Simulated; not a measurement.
# B6Si, a composed functional: a self-consistent calculation at fixed positions

Program: an electronic-structure code (development build), plane waves with its own PAW datasets. The cell matches entry 1511645 of the Crystallography Open Database, at 1.024 times its volume per atom.

## Input

Lengths are in Å, energies in eV and positions fractional. Keys for the starting density, mixing and convergence are left out.

```yaml
crystal:
  lattice:
    - [4.162232, 0.0, 0.0]
    - [0.0, 4.162232, 0.0]
    - [0.0, 0.0, 4.162232]
  atoms:
    - { symbol: B, position: [0.21, 0.5, 0.5] }
    - { symbol: B, position: [0.5, 0.21, 0.5] }
    - { symbol: B, position: [0.79, 0.5, 0.5] }
    - { symbol: B, position: [0.5, 0.79, 0.5] }
    - { symbol: B, position: [0.5, 0.5, 0.21] }
    - { symbol: B, position: [0.5, 0.5, 0.79] }
    - { symbol: Si, position: [0.0, 0.0, 0.0] }
kpoints:
  mp_grid: { grid: [3, 3, 3], shift: [0, 0, 0] }
magnetization:
  spin_polarized: false
scf:
  occupations: { method: fermi_dirac }
hamiltonian:
  pseudopotentials: { kind: paw }
  xc: { exchange: pbesol, correlation: pbesol, exx: { coeff: 0.158 } }
basis:
  ecutwfc: 420
```

## Result

The hybrid ran on the mesh above. Its free energy and density were then corrected to a 4×4×4 mesh, by adding the change that a PBEsol run showed between the two meshes.

- Free energy: -1540.8693 eV per cell, -220.1242 eV per atom (its zero depends on the PAW datasets)
- Valence electrons: 22
- k-points at the start of the run: 4
- Spin: not polarised

Electrons near each atom are the smooth valence density's integral over a sphere (radii in Å: B 1.15, Si 1.40). The spheres may overlap, only waves up to 11 Å⁻¹ are summed, and the values aren't ionic charges.

| Atom | Electrons |
|---|---|
| B 1 | 3.60 |
| B 2 | 3.60 |
| B 3 | 3.60 |
| B 4 | 3.60 |
| B 5 | 3.60 |
| B 6 | 3.60 |
| Si 7 | 2.36 |

Long-wave Fourier components of the smooth valence density, as its integral over the cell times exp(-iG·r), in electrons:

| h k l | d, Å | Re | Im |
|---|---|---|---|
| 0 0 1 | 4.162 | -5.40 | 0.00 |
| 0 1 0 | 4.162 | -5.40 | 0.00 |
| 1 0 0 | 4.162 | -5.40 | 0.00 |
| 0 1 1 | 2.943 | 2.19 | 0.00 |
| 0 1 -1 | 2.943 | 2.19 | 0.00 |
| 1 0 1 | 2.943 | 2.19 | 0.00 |
| 1 0 -1 | 2.943 | 2.19 | 0.00 |
| 1 1 0 | 2.943 | 2.19 | 0.00 |
| 1 -1 0 | 2.943 | 2.19 | 0.00 |
| 1 1 1 | 2.403 | 1.72 | 0.00 |
| 1 1 -1 | 2.403 | 1.72 | 0.00 |
| 1 -1 1 | 2.403 | 1.72 | 0.00 |
| 1 -1 -1 | 2.403 | 1.72 | 0.00 |
| 0 0 2 | 2.081 | 1.50 | 0.00 |

This state isn't known to be the ground state.
